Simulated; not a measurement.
# HgO2, r2SCAN: a self-consistent calculation at fixed positions

Program: an electronic-structure code (development build), plane waves with its own PAW datasets. The cell is a known structure type with other elements put in, at an estimated volume. It was generated, and needn't be a real material.

## Input

Lengths are in Å, energies in eV and positions fractional. Keys for the starting density, mixing and convergence are left out.

```yaml
crystal:
  lattice:
    - [0.0, 2.615151, 2.615151]
    - [2.615151, 0.0, 2.615151]
    - [2.615151, 2.615151, 0.0]
  atoms:
    - { symbol: Hg, position: [0.0, 0.0, 0.0] }
    - { symbol: O, position: [0.25, 0.25, 0.25] }
    - { symbol: O, position: [0.75, 0.75, 0.75] }
kpoints:
  mp_grid: { grid: [6, 6, 6], shift: [0.0, 0.0, 0.0] }
magnetization:
  spin_polarized: false
scf:
  occupations: { method: fermi_dirac }
  lower_state_search: "off"
hamiltonian:
  pseudopotentials: { kind: paw }
  xc: r2scan
basis:
  ecutwfc: 500
```

## Result

- Free energy: -14958.1345 eV per cell, -4986.0448 eV per atom (its zero depends on the PAW datasets)
- Energy extrapolated to zero smearing: -14958.0440 eV per cell
- Valence electrons: 32
- k-points at the start of the run: 16
- Spin: not polarised

Electrons near each atom are the smooth valence density's integral over a sphere (radii in Å: Hg 1.40, O 0.95). The spheres may overlap, only waves up to 11 Å⁻¹ are summed, and the values aren't ionic charges.

| Atom | Electrons |
|---|---|
| Hg 1 | 18.59 |
| O 2 | 5.50 |
| O 3 | 5.50 |

Long-wave Fourier components of the smooth valence density, as the integral over the cell of the density times exp(-iG·r), in electrons:

| h k l | d, Å | Re | Im |
|---|---|---|---|
| 0 0 1 | 3.020 | 12.5 | 0.00 |
| 0 1 0 | 3.020 | 12.5 | 0.00 |
| 1 0 0 | 3.020 | 12.5 | 0.00 |
| 1 1 1 | 3.020 | 12.5 | 0.00 |
| 0 1 1 | 2.615 | 3.01 | 0.00 |
| 1 0 1 | 2.615 | 3.01 | 0.00 |
| 1 1 0 | 2.615 | 3.01 | 0.00 |
| 1 2 1 | 1.849 | 12.1 | 0.00 |
| 2 1 1 | 1.849 | 12.1 | 0.00 |
| 0 1 -1 | 1.849 | 12.1 | 0.00 |
| 1 0 -1 | 1.849 | 12.1 | 0.00 |
| 1 1 2 | 1.849 | 12.1 | 0.00 |
| 1 -1 0 | 1.849 | 12.1 | 0.00 |
| 0 1 2 | 1.577 | 4.92 | 0.00 |

This state isn't known to be the ground state.
